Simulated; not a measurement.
# CuGa2, r2SCAN: a self-consistent calculation at fixed positions

Program: an electronic-structure code (development build), plane waves with its own PAW datasets. The cell is a crystal's, with a point defect. It was generated, and needn't be a real material.

## Input

Lengths are in Å, energies in eV and positions fractional. Keys for the starting density, mixing and convergence are left out.

```yaml
crystal:
  lattice:
    - [2.78962, -0.022893, -0.03342]
    - [-0.022893, 2.844525, -0.013607]
    - [-0.068953, -0.028075, 5.964013]
  atoms:
    - { symbol: Cu, position: [0.55314, 0.509888, 0.311093] }
    - { symbol: Ga, position: [0.466691, 0.478524, 0.715987] }
    - { symbol: Ga, position: [0.969943, 0.953593, 0.008525] }
kpoints:
  mp_grid: { grid: [6, 6, 3], shift: [0.0, 0.0, 0.5] }
magnetization:
  spin_polarized: false
scf:
  occupations: { method: fermi_dirac }
  lower_state_search: "off"
hamiltonian:
  pseudopotentials: { kind: paw }
  xc: r2scan
basis:
  ecutwfc: 500
```

## Result

- Free energy: -14211.3264 eV per cell, -4737.1088 eV per atom (its zero depends on the PAW datasets)
- Energy extrapolated to zero smearing: -14211.3153 eV per cell
- Valence electrons: 45
- k-points at the start of the run: 56
- Spin: not polarised

Electrons near each atom are the smooth valence density's integral over a sphere (radii in Å: Cu 1.40, Ga 1.40). The spheres may overlap, only waves up to 11 Å⁻¹ are summed, and the values aren't ionic charges.

| Atom | Electrons |
|---|---|
| Cu 1 | 18.40 |
| Ga 2 | 12.14 |
| Ga 3 | 12.21 |

Long-wave Fourier components of the smooth valence density, as its integral over the cell times exp(-iG·r), in electrons:

| h k l | d, Å | Re | Im |
|---|---|---|---|
| 0 0 1 | 5.963 | 2.53 | -5.59 |
| 0 0 2 | 2.981 | -9.66 | 5.38 |
| 0 1 0 | 2.844 | -14.5 | 2.25 |
| 1 0 0 | 2.789 | -13.2 | 4.45 |
| 0 1 -1 | 2.577 | 12.7 | -1.72 |
| 0 1 1 | 2.557 | 16.6 | 6.32 |
| 1 0 -1 | 2.549 | 8.70 | -3.17 |
| 1 0 1 | 2.503 | 20.1 | 3.69 |
| 0 1 -2 | 2.068 | 22.2 | 8.24 |
| 1 0 -2 | 2.061 | 24.2 | 5.39 |
| 0 1 2 | 2.048 | 20.7 | -3.48 |
| 1 0 2 | 2.013 | 17.7 | -5.48 |
| 1 -1 0 | 2.008 | 24.9 | -3.27 |
| 0 0 3 | 1.988 | 21.1 | -1.95 |

This state isn't known to be the ground state.
